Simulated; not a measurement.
# CoKF3, a composed functional: a self-consistent calculation at fixed positions

Program: an electronic-structure code (development build), plane waves with its own PAW datasets. The cell is a known structure type with other elements put in, at an estimated volume. It was generated, and needn't be a real material.

## Input

Lengths are in Å, energies in eV and positions fractional. Keys for the starting density, mixing and convergence are left out.

```yaml
crystal:
  lattice:
    - [4.165297, 0.0, 0.0]
    - [0.0, 4.165297, 0.0]
    - [0.0, 0.0, 4.165297]
  atoms:
    - { symbol: Co, position: [0.0, 0.0, 0.0], spin: 3.0 }
    - { symbol: K, position: [0.5, 0.5, 0.5], spin: 0.0 }
    - { symbol: F, position: [0.5, 0.0, 0.0], spin: 0.0 }
    - { symbol: F, position: [0.0, 0.5, 0.0], spin: 0.0 }
    - { symbol: F, position: [0.0, 0.0, 0.5], spin: 0.0 }
kpoints:
  mp_grid: { grid: [4, 4, 4], shift: [0, 0, 0] }
magnetization:
  spin_polarized: true
scf:
  occupations: { method: fermi_dirac }
hamiltonian:
  pseudopotentials: { kind: paw }
  xc:
    exchange: pbe
    correlation: pbe
    exx: { coeff: 0.353, omega: 0.141 }
basis:
  ecutwfc: 420
```

## Result

- Free energy: -9092.5543 eV per cell, -1818.5109 eV per atom (its zero depends on the PAW datasets)
- Energy extrapolated to zero smearing: -9092.5543 eV per cell
- Valence electrons: 47
- k-points at the start of the run: 10
- Spin: collinear
- Total spin moment of the cell: about 3.0 μB

Electrons near each atom are the smooth valence density's integral over a sphere (radii in Å: Co 1.39, K 1.40, F 0.96). The spheres may overlap, only waves up to 11 Å⁻¹ are summed, and the values aren't ionic charges. The spin moments are the program's own, from other spheres that don't overlap.

| Atom | Electrons | Spin moment, μB |
|---|---|---|
| Co 1 | 16.16 | 2.71 |
| K 2 | 7.75 | 0.00 |
| F 3 | 6.77 | 0.04 |
| F 4 | 6.77 | 0.04 |
| F 5 | 6.77 | 0.04 |

Long-wave Fourier components of the smooth valence density, as its integral over the cell times exp(-iG·r), in electrons:

| h k l | d, Å | Re | Im |
|---|---|---|---|
| 0 0 1 | 4.165 | 13.9 | 0.00 |
| 0 1 0 | 4.165 | 13.9 | 0.00 |
| 1 0 0 | 4.165 | 13.9 | 0.00 |
| 0 1 1 | 2.945 | 11.8 | 0.00 |
| 0 1 -1 | 2.945 | 11.7 | 0.00 |
| 1 0 1 | 2.945 | 11.7 | 0.00 |
| 1 0 -1 | 2.945 | 11.8 | 0.00 |
| 1 1 0 | 2.945 | 11.7 | 0.00 |
| 1 -1 0 | 2.945 | 11.8 | 0.00 |
| 1 1 1 | 2.405 | -7.35 | 0.00 |
| 1 1 -1 | 2.405 | -7.35 | 0.00 |
| 1 -1 1 | 2.405 | -7.35 | 0.00 |
| 1 -1 -1 | 2.405 | -7.31 | 0.00 |
| 0 0 2 | 2.083 | 25.7 | 0.00 |

This state isn't known to be the ground state.
